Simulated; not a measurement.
# NiF6Pt, r2SCAN +U with spin-orbit coupling: a self-consistent calculation at fixed positions

Program: an electronic-structure code (development build), plane waves with its own PAW datasets. The cell is strained, with displaced atoms. It was generated, and needn't be a real material.

## Input

Lengths are in Å, energies in eV and positions fractional. Keys for the starting density, mixing and convergence are left out.

```yaml
crystal:
  lattice:
    - [5.017173, 0.065958, -0.147586]
    - [-2.451465, 4.404188, 0.135734]
    - [-2.626055, 1.512232, 4.611885]
  atoms:
    - { symbol: Ni, position: [0.503224, 0.525763, 0.479541], spin: 2, spin_axis: [-0.44598, -0.11289, 0.8879] }
    - { symbol: F, position: [0.21376, 0.086838, 0.732536] }
    - { symbol: F, position: [0.862785, 0.386105, 0.728783] }
    - { symbol: F, position: [0.606339, 0.762698, 0.728777] }
    - { symbol: F, position: [0.742104, 0.894575, 0.242319] }
    - { symbol: F, position: [0.101432, 0.632927, 0.255146] }
    - { symbol: F, position: [0.374213, 0.232466, 0.256838] }
    - { symbol: Pt, position: [0.003591, 0.982234, 0.997283] }
kpoints:
  mp_grid: { grid: [4, 4, 4], shift: [0.5, 0.0, 0.0] }
magnetization:
  noncollinear: true
  spin_orbit: true
scf:
  occupations: { method: methfessel_paxton, width: 0.1126 }
hamiltonian:
  pseudopotentials: { kind: paw_fr }
  xc: r2scan
  hubbard:
    projectors: all-electron-ortho-atomic
    sites: [{ species: Ni, l: d, u_eff: 2.99 }]
basis:
  ecutwfc: 500
```

## Result

- Free energy: -23209.7346 eV per cell, -2901.2168 eV per atom (its zero depends on the PAW datasets)
- Energy extrapolated to zero smearing: -23209.7346 eV per cell
- Valence electrons: 78
- k-points at the start of the run: 64
- Spin: spinor wavefunctions
- Total spin moment of the cell: about (-0.9, -0.2, 1.8) μB

Electrons near each atom are the smooth valence density's integral over a sphere (radii in Å: Ni 1.38, F 0.96, Pt 1.40). The spheres may overlap, only waves up to 11 Å⁻¹ are summed, and the values aren't ionic charges. The spin moments are the program's own, under a smooth weight round each atom that overlaps its neighbours', so an atom can show some of a neighbour's spin and they needn't add up to the total.

| Atom | Electrons | Spin moment (x, y, z), μB |
|---|---|---|
| Ni 1 | 17.74 | -0.78, -0.20, 1.55 |
| F 2 | 6.72 | -0.02, 0.00, 0.04 |
| F 3 | 6.77 | -0.06, -0.01, 0.11 |
| F 4 | 6.73 | -0.04, -0.01, 0.08 |
| F 5 | 6.72 | -0.05, -0.01, 0.10 |
| F 6 | 6.92 | -0.05, -0.01, 0.09 |
| F 7 | 6.72 | -0.03, -0.01, 0.06 |
| Pt 8 | 17.54 | -0.02, 0.00, 0.03 |

Eigenvalues of the Hubbard occupation matrices (spin and orbital together):

- Ni 1 3d: 0.09 0.11 0.98 0.99 0.99 0.99 1.00 1.00 1.00 1.00

Long-wave Fourier components of the smooth valence density, as its integral over the cell times exp(-iG·r), in electrons:

| h k l | d, Å | Re | Im |
|---|---|---|---|
| 0 0 1 | 4.510 | -4.03 | -1.81 |
| 1 -1 -1 | 4.189 | -1.13 | -1.95 |
| 0 1 0 | 4.177 | 0.84 | 4.99 |
| 1 0 0 | 4.149 | -0.99 | 0.68 |
| 1 0 -1 | 3.763 | 30.9 | -2.83 |
| 0 1 1 | 3.760 | 30.3 | 1.13 |
| 1 -1 0 | 3.531 | 28.7 | -0.67 |
| 1 -1 -2 | 2.751 | 18.9 | -1.60 |
| 0 1 -1 | 2.652 | 18.9 | -2.18 |
| 1 0 1 | 2.637 | 18.2 | 1.59 |
| 1 1 0 | 2.577 | 8.76 | -3.00 |
| 1 -2 -1 | 2.516 | 4.54 | -1.29 |
| 2 -1 -1 | 2.505 | 7.47 | -3.99 |
| 1 0 -2 | 2.347 | -5.45 | 2.54 |

This state isn't known to be the ground state.
